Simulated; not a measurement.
# BaAg2S2, a composed functional: a self-consistent calculation at fixed positions

Program: an electronic-structure code (development build), plane waves with its own PAW datasets. The cell is strained, with displaced atoms. It was generated, and needn't be a real material.

## Input

Lengths are in Å, energies in eV and positions fractional. Keys for the starting density, mixing and convergence are left out.

```yaml
crystal:
  lattice:
    - [4.38468, 0.037931, -0.166231]
    - [-2.159491, 3.947464, -0.017658]
    - [-0.272656, -0.190861, 7.220376]
  atoms:
    - { symbol: Ba, position: [0.007757, 0.014748, 0.00912] }
    - { symbol: Ag, position: [0.348435, 0.684571, 0.609333] }
    - { symbol: Ag, position: [0.671678, 0.344649, 0.363672] }
    - { symbol: S, position: [0.304875, 0.678182, 0.239467] }
    - { symbol: S, position: [0.679267, 0.325561, 0.751136] }
kpoints:
  mp_grid: { grid: [5, 5, 3], shift: [0.5, 0.0, 0.5] }
magnetization:
  spin_polarized: false
scf:
  occupations: { method: fermi_dirac }
  lower_state_search: "off"
hamiltonian:
  pseudopotentials: { kind: paw }
  xc: { exchange: rpw86, correlation: pbe }
basis:
  ecutwfc: 420
```

## Result

- Free energy: -23115.6454 eV per cell, -4623.1291 eV per atom (its zero depends on the PAW datasets)
- Energy extrapolated to zero smearing: -23115.6453 eV per cell
- Valence electrons: 60
- k-points at the start of the run: 38
- Spin: not polarised

Electrons near each atom are the smooth valence density's integral over a sphere (radii in Å: Ba 1.40, Ag 1.40, S 1.32). The spheres may overlap, only waves up to 11 Å⁻¹ are summed, and the values aren't ionic charges.

| Atom | Electrons |
|---|---|
| Ba 1 | 7.39 |
| Ag 2 | 17.93 |
| Ag 3 | 17.94 |
| S 4 | 5.34 |
| S 5 | 5.27 |

Long-wave Fourier components of the smooth valence density, as the integral over the cell of the density times exp(-iG·r), in electrons:

| h k l | d, Å | Re | Im |
|---|---|---|---|
| 0 0 1 | 7.198 | -16.7 | -2.53 |
| 0 1 0 | 3.962 | -12.6 | 0.86 |
| 1 0 0 | 3.853 | -13.3 | 0.59 |
| 1 -1 0 | 3.808 | -14.2 | -0.50 |
| 0 0 2 | 3.599 | -1.64 | -0.83 |
| 0 1 -1 | 3.548 | 24.6 | -4.63 |
| 1 0 -1 | 3.533 | 4.68 | 1.05 |
| 1 -1 -1 | 3.424 | 25.5 | -1.23 |
| 0 1 1 | 3.399 | 2.50 | -0.49 |
| 1 -1 1 | 3.310 | 1.61 | -0.43 |
| 1 0 1 | 3.275 | 24.2 | -0.30 |
| 1 0 -2 | 2.758 | 24.4 | -4.38 |
| 0 1 -2 | 2.734 | -15.8 | 5.37 |
| 1 -1 -2 | 2.670 | -15.1 | 3.31 |

This state isn't known to be the ground state.
